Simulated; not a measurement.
# O4N4Nb3, a composed functional: a self-consistent calculation at fixed positions

Program: an electronic-structure code (development build), plane waves with its own PAW datasets. The cell is a crystal's, with a point defect. It was generated, and needn't be a real material.

## Input

Lengths are in Å, energies in eV and positions fractional. Keys for the starting density, mixing and convergence are left out.

```yaml
crystal:
  lattice:
    - [4.902613, 0.010261, 0.005941]
    - [0.010392, 4.998249, 0.011921]
    - [-0.903666, 0.0102, 5.063754]
  atoms:
    - { symbol: O, position: [0.086578, 0.340579, 0.338719] }
    - { symbol: O, position: [0.915068, 0.838299, 0.16482] }
    - { symbol: O, position: [0.920101, 0.658378, 0.660233] }
    - { symbol: O, position: [0.063345, 0.180326, 0.835777] }
    - { symbol: "N", position: [0.459276, 0.751574, 0.486753] }
    - { symbol: "N", position: [0.566842, 0.258795, 0.022068] }
    - { symbol: "N", position: [0.575458, 0.227206, 0.512017] }
    - { symbol: "N", position: [0.441878, 0.744587, 0.967011] }
    - { symbol: Nb, position: [0.321774, 0.065297, 0.240258] }
    - { symbol: Nb, position: [0.69838, 0.54702, 0.302931] }
    - { symbol: Nb, position: [0.29756, 0.440812, 0.700213] }
kpoints:
  mp_grid: { grid: [4, 4, 4], shift: [0.0, 0.5, 0.5] }
magnetization:
  spin_polarized: false
scf:
  occupations: { method: fermi_dirac }
  lower_state_search: "off"
hamiltonian:
  pseudopotentials: { kind: paw }
  xc:
    exchange: { pbe: { weight: 1.0, kappa: 0.677, mu: 0.1781 } }
    correlation: { pbe: { weight: 1.0, beta: 0.0335 } }
total_charge: 1
basis:
  ecutwfc: 420
```

## Result

- Free energy: -17412.5869 eV per cell, -1582.9624 eV per atom (its zero depends on the PAW datasets)
- Energy extrapolated to zero smearing: -17412.4285 eV per cell
- Valence electrons: 82
- k-points at the start of the run: 32
- Spin: not polarised

Electrons near each atom are the smooth valence density's integral over a sphere (radii in Å: O 0.95, N 1.02, Nb 1.40). The spheres may overlap, only waves up to 11 Å⁻¹ are summed, and the values aren't ionic charges.

| Atom | Electrons |
|---|---|
| O 1 | 5.77 |
| O 2 | 5.45 |
| O 3 | 5.47 |
| O 4 | 5.47 |
| N 5 | 4.86 |
| N 6 | 4.75 |
| N 7 | 4.90 |
| N 8 | 4.56 |
| Nb 9 | 12.00 |
| Nb 10 | 12.01 |
| Nb 11 | 11.87 |

Long-wave Fourier components of the smooth valence density, as its integral over the cell times exp(-iG·r), in electrons:

| h k l | d, Å | Re | Im |
|---|---|---|---|
| 0 0 1 | 5.065 | -6.00 | -9.47 |
| 0 1 0 | 4.998 | -9.86 | -4.95 |
| 1 0 0 | 4.827 | -7.07 | -7.07 |
| 1 0 -1 | 3.846 | -5.85 | -4.76 |
| 0 1 1 | 3.566 | 10.8 | -7.66 |
| 0 1 -1 | 3.549 | 7.90 | 7.01 |
| 1 1 0 | 3.481 | -9.08 | -4.94 |
| 1 -1 0 | 3.464 | 10.6 | -6.31 |
| 1 0 1 | 3.225 | 7.76 | 2.85 |
| 1 1 -1 | 3.048 | 17.5 | -4.97 |
| 1 -1 -1 | 3.047 | 16.2 | -0.05 |
| 1 1 1 | 2.717 | -6.23 | 4.06 |
| 1 -1 1 | 2.702 | -10.6 | -0.56 |
| 0 0 2 | 2.532 | -10.2 | 0.09 |

This state isn't known to be the ground state.
